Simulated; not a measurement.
# I2OCdBr2, PBE: a self-consistent calculation at fixed positions

Program: an electronic-structure code (development build), plane waves with its own PAW datasets. The cell is a crystal's, with a point defect. It was generated, and needn't be a real material.

## Input

Lengths are in Å, energies in eV and positions fractional. Keys for the starting density, mixing and convergence are left out.

```yaml
crystal:
  lattice:
    - [4.160571, -0.042804, 0.149619]
    - [-0.038173, 3.896285, 0.020605]
    - [0.319598, 0.049353, 8.91417]
  atoms:
    - { symbol: I, position: [0.003618, 0.500538, 0.111054] }
    - { symbol: I, position: [0.50023, 0.999284, 0.887525] }
    - { symbol: O, position: [0.996962, 0.993412, 0.977871] }
    - { symbol: Cd, position: [0.501083, 0.496817, 0.019738] }
    - { symbol: Br, position: [0.005134, 0.998667, 0.341353] }
    - { symbol: Br, position: [0.491902, 0.49603, 0.66304] }
kpoints:
  mp_grid: { grid: [4, 5, 2], shift: [0.5, 0.5, 0.0] }
magnetization:
  spin_polarized: false
scf:
  occupations: { method: fermi_dirac }
  lower_state_search: "off"
hamiltonian:
  pseudopotentials: { kind: paw }
  xc: pbe
total_charge: -2
basis:
  ecutwfc: 420
```

## Result

- Free energy: -29381.2597 eV per cell, -4896.8766 eV per atom (its zero depends on the PAW datasets)
- Energy extrapolated to zero smearing: -29381.2185 eV per cell
- Valence electrons: 76
- k-points at the start of the run: 20
- Spin: not polarised

Electrons near each atom are the smooth valence density's integral over a sphere (radii in Å: I 1.40, O 0.95, Cd 1.40, Br 1.40). The spheres may overlap, only waves up to 11 Å⁻¹ are summed, and the values aren't ionic charges.

| Atom | Electrons |
|---|---|
| I 1 | 16.01 |
| I 2 | 15.89 |
| O 3 | 5.75 |
| Cd 4 | 20.43 |
| Br 5 | 6.28 |
| Br 6 | 6.32 |

Long-wave Fourier components of the smooth valence density, as its integral over the cell times exp(-iG·r), in electrons:

| h k l | d, Å | Re | Im |
|---|---|---|---|
| 0 0 1 | 8.896 | 41.8 | -1.31 |
| 0 0 2 | 4.448 | 21.3 | -2.42 |
| 1 0 0 | 4.152 | -10.7 | -0.44 |
| 0 1 0 | 3.896 | -10.5 | -0.08 |
| 1 0 1 | 3.870 | -10.5 | -20.0 |
| 1 0 -1 | 3.663 | -9.93 | 19.5 |
| 0 1 1 | 3.584 | -10.1 | 10.9 |
| 0 1 -1 | 3.553 | -10.1 | -10.9 |
| 1 0 2 | 3.150 | -9.05 | -10.1 |
| 0 0 3 | 2.966 | 12.0 | -3.46 |
| 0 1 2 | 2.948 | -8.92 | 29.2 |
| 1 0 -2 | 2.932 | -8.04 | 10.3 |
| 0 1 -2 | 2.913 | -8.43 | -29.0 |
| 1 -1 0 | 2.871 | 3.12 | -0.21 |

This state isn't known to be the ground state.
